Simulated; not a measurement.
# F6PtMn, PBE: a self-consistent calculation at fixed positions

Program: an electronic-structure code (development build), plane waves with its own PAW datasets. The cell is strained, with displaced atoms. It was generated, and needn't be a real material.

## Input

Lengths are in Å, energies in eV and positions fractional. Keys for the starting density, mixing and convergence are left out.

```yaml
crystal:
  lattice:
    - [5.036794, 0.026578, 0.000364]
    - [-2.49538, 4.384435, 0.01011]
    - [-0.015006, -2.920738, 4.70259]
  atoms:
    - { symbol: F, position: [0.266054, 0.88782, 0.751782] }
    - { symbol: F, position: [0.875929, 0.13917, 0.766656] }
    - { symbol: F, position: [0.640009, 0.511982, 0.752028] }
    - { symbol: F, position: [0.772564, 0.139359, 0.257435] }
    - { symbol: F, position: [0.098389, 0.876803, 0.232246] }
    - { symbol: F, position: [0.3919, 0.522624, 0.241805] }
    - { symbol: Pt, position: [0.982942, 0.980352, 0.986047] }
    - { symbol: Mn, position: [0.5166, 0.022487, 0.494995] }
kpoints:
  mp_grid: { grid: [4, 5, 4], shift: [0.0, 0.0, 0.5] }
magnetization:
  spin_polarized: false
scf:
  occupations: { method: fermi_dirac }
  lower_state_search: "off"
hamiltonian:
  pseudopotentials: { kind: paw }
  xc: pbe
basis:
  ecutwfc: 420
```

## Result

- Free energy: -21266.5771 eV per cell, -2658.3221 eV per atom (its zero depends on the PAW datasets)
- Energy extrapolated to zero smearing: -21266.4469 eV per cell
- Valence electrons: 75
- k-points at the start of the run: 40
- Spin: not polarised

Electrons near each atom are the smooth valence density's integral over a sphere (radii in Å: F 0.96, Pt 1.40, Mn 1.40). The spheres may overlap, only waves up to 11 Å⁻¹ are summed, and the values aren't ionic charges.

| Atom | Electrons |
|---|---|
| F 1 | 6.69 |
| F 2 | 6.74 |
| F 3 | 6.79 |
| F 4 | 6.74 |
| F 5 | 6.77 |
| F 6 | 6.66 |
| Pt 7 | 17.67 |
| Mn 8 | 14.70 |

Long-wave Fourier components of the smooth valence density, as its integral over the cell times exp(-iG·r), in electrons:

| h k l | d, Å | Re | Im |
|---|---|---|---|
| 0 0 1 | 4.709 | 3.15 | 0.84 |
| 1 0 0 | 4.196 | 2.27 | 4.23 |
| 0 1 -1 | 4.193 | 1.24 | 2.50 |
| 1 -1 0 | 4.161 | 1.84 | -0.17 |
| 0 1 0 | 3.741 | 28.2 | 0.11 |
| 1 0 -1 | 3.725 | 28.4 | -0.53 |
| 1 -1 1 | 3.701 | 29.6 | -0.28 |
| 1 0 1 | 2.755 | 16.3 | -0.23 |
| 0 1 -2 | 2.748 | 13.5 | -3.32 |
| 1 -1 -1 | 2.745 | 15.1 | 0.46 |
| 1 1 -1 | 2.545 | 4.63 | 1.43 |
| 1 -2 1 | 2.522 | 3.24 | -1.00 |
| 2 -1 0 | 2.518 | 5.44 | 0.04 |
| 0 1 1 | 2.382 | 0.22 | 3.15 |

This state isn't known to be the ground state.
